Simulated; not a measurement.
# Ag2Se2K2, PBE: a self-consistent calculation at fixed positions

Program: an electronic-structure code (development build), plane waves with its own PAW datasets. The cell is disordered. It was generated, and needn't be a real material.

## Input

Lengths are in Å, energies in eV and positions fractional. Keys for the starting density, mixing and convergence are left out.

```yaml
crystal:
  lattice:
    - [5.494288, -0.512707, -0.909253]
    - [0.345492, 5.657418, -0.475449]
    - [0.532521, -0.684326, 5.407203]
  atoms:
    - { symbol: Ag, position: [0.21248, 0.026331, 0.392976] }
    - { symbol: Ag, position: [0.644663, 0.136179, 0.135208] }
    - { symbol: Se, position: [0.221769, 0.464657, 0.269339] }
    - { symbol: Se, position: [0.817053, 0.413742, 0.833159] }
    - { symbol: K, position: [0.738501, 0.692219, 0.407108] }
    - { symbol: K, position: [0.27064, 0.724534, 0.832076] }
kpoints:
  mp_grid: { grid: [3, 3, 4], shift: [0.0, 0.5, 0.5] }
magnetization:
  spin_polarized: false
scf:
  occupations: { method: fermi_dirac }
  lower_state_search: "off"
hamiltonian:
  pseudopotentials: { kind: paw }
  xc: pbe
basis:
  ecutwfc: 420
```

## Result

- Free energy: -29195.5322 eV per cell, -4865.9220 eV per atom (its zero depends on the PAW datasets)
- Energy extrapolated to zero smearing: -29195.4786 eV per cell
- Valence electrons: 88
- k-points at the start of the run: 18
- Spin: not polarised

Electrons near each atom are the smooth valence density's integral over a sphere (radii in Å: Ag 1.40, Se 1.40, K 1.40). The spheres may overlap, only waves up to 11 Å⁻¹ are summed, and the values aren't ionic charges.

| Atom | Electrons |
|---|---|
| Ag 1 | 17.90 |
| Ag 2 | 17.89 |
| Se 3 | 14.88 |
| Se 4 | 14.85 |
| K 5 | 7.92 |
| K 6 | 7.90 |

Long-wave Fourier components of the smooth valence density, as the integral over the cell of the density times exp(-iG·r), in electrons:

| h k l | d, Å | Re | Im |
|---|---|---|---|
| 1 0 0 | 5.582 | 0.46 | -4.02 |
| 0 1 0 | 5.569 | -2.52 | -11.9 |
| 0 0 1 | 5.356 | 0.86 | -22.2 |
| 0 1 -1 | 4.322 | 1.59 | 3.14 |
| 1 -1 0 | 4.002 | -19.0 | -7.46 |
| 1 0 -1 | 3.982 | 7.45 | 11.6 |
| 1 1 0 | 3.886 | 1.07 | -3.53 |
| 1 0 1 | 3.757 | -20.0 | 24.2 |
| 0 1 1 | 3.521 | -15.7 | -22.1 |
| 1 1 -1 | 3.458 | -11.8 | 3.70 |
| 1 -1 1 | 3.378 | -17.2 | -1.82 |
| 1 -1 -1 | 3.058 | -30.7 | 15.9 |
| 1 1 1 | 2.904 | 27.2 | 22.5 |
| 2 0 0 | 2.791 | -39.3 | -12.3 |

This state isn't known to be the ground state.
